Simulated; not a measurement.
# Se4Cm2, PBE: a self-consistent calculation at fixed positions

Program: an electronic-structure code (development build), plane waves with its own PAW datasets. The cell is disordered. It was generated, and needn't be a real material.

## Input

Lengths are in Å, energies in eV and positions fractional. Keys for the starting density, mixing and convergence are left out.

```yaml
crystal:
  lattice:
    - [5.482122, 0.965018, -0.107031]
    - [0.935852, 5.657542, -0.05534]
    - [-0.18698, 0.512356, 5.231048]
  atoms:
    - { symbol: Se, position: [0.903851, 0.035844, 0.128316] }
    - { symbol: Se, position: [0.716317, 0.223128, 0.626567] }
    - { symbol: Se, position: [0.335216, 0.097878, 0.87446] }
    - { symbol: Se, position: [0.435325, 0.980328, 0.389328] }
    - { symbol: Cm, position: [0.896643, 0.654215, 0.74907] }
    - { symbol: Cm, position: [0.450441, 0.524007, 0.117466] }
kpoints:
  mp_grid: { grid: [4, 4, 4], shift: [0.5, 0.5, 0.0] }
magnetization:
  spin_polarized: false
scf:
  occupations: { method: fermi_dirac }
  lower_state_search: "off"
hamiltonian:
  pseudopotentials: { kind: paw }
  xc: pbe
basis:
  ecutwfc: 420
```

## Result

- Free energy: -54258.5355 eV per cell, -9043.0892 eV per atom (its zero depends on the PAW datasets)
- Energy extrapolated to zero smearing: -54257.8650 eV per cell
- Valence electrons: 100
- k-points at the start of the run: 32
- Spin: not polarised

Electrons near each atom are the smooth valence density's integral over a sphere (radii in Å: Se 1.40, Cm 1.40). The spheres may overlap, only waves up to 11 Å⁻¹ are summed, and the values aren't ionic charges.

| Atom | Electrons |
|---|---|
| Se 1 | 14.87 |
| Se 2 | 14.97 |
| Se 3 | 14.90 |
| Se 4 | 14.94 |
| Cm 5 | 15.46 |
| Cm 6 | 15.47 |

Long-wave Fourier components of the smooth valence density, as its integral over the cell times exp(-iG·r), in electrons:

| h k l | d, Å | Re | Im |
|---|---|---|---|
| 0 1 0 | 5.383 | 19.0 | -9.31 |
| 1 0 0 | 5.240 | -13.5 | 8.35 |
| 0 0 1 | 5.230 | 9.43 | 5.47 |
| 1 1 0 | 4.608 | 1.69 | 3.93 |
| 0 1 1 | 3.951 | 0.00 | -5.14 |
| 1 0 -1 | 3.834 | 13.6 | -20.8 |
| 1 0 1 | 3.582 | -3.58 | 0.27 |
| 0 1 -1 | 3.579 | -8.08 | 8.33 |
| 1 1 1 | 3.501 | 5.62 | -16.5 |
| 1 1 -1 | 3.416 | 10.7 | 21.3 |
| 1 -1 0 | 3.248 | -3.76 | -12.4 |
| 1 -1 -1 | 2.895 | 3.23 | 14.4 |
| 1 2 0 | 2.809 | -9.28 | -20.3 |
| 2 1 0 | 2.747 | -9.03 | 28.5 |

This state isn't known to be the ground state.
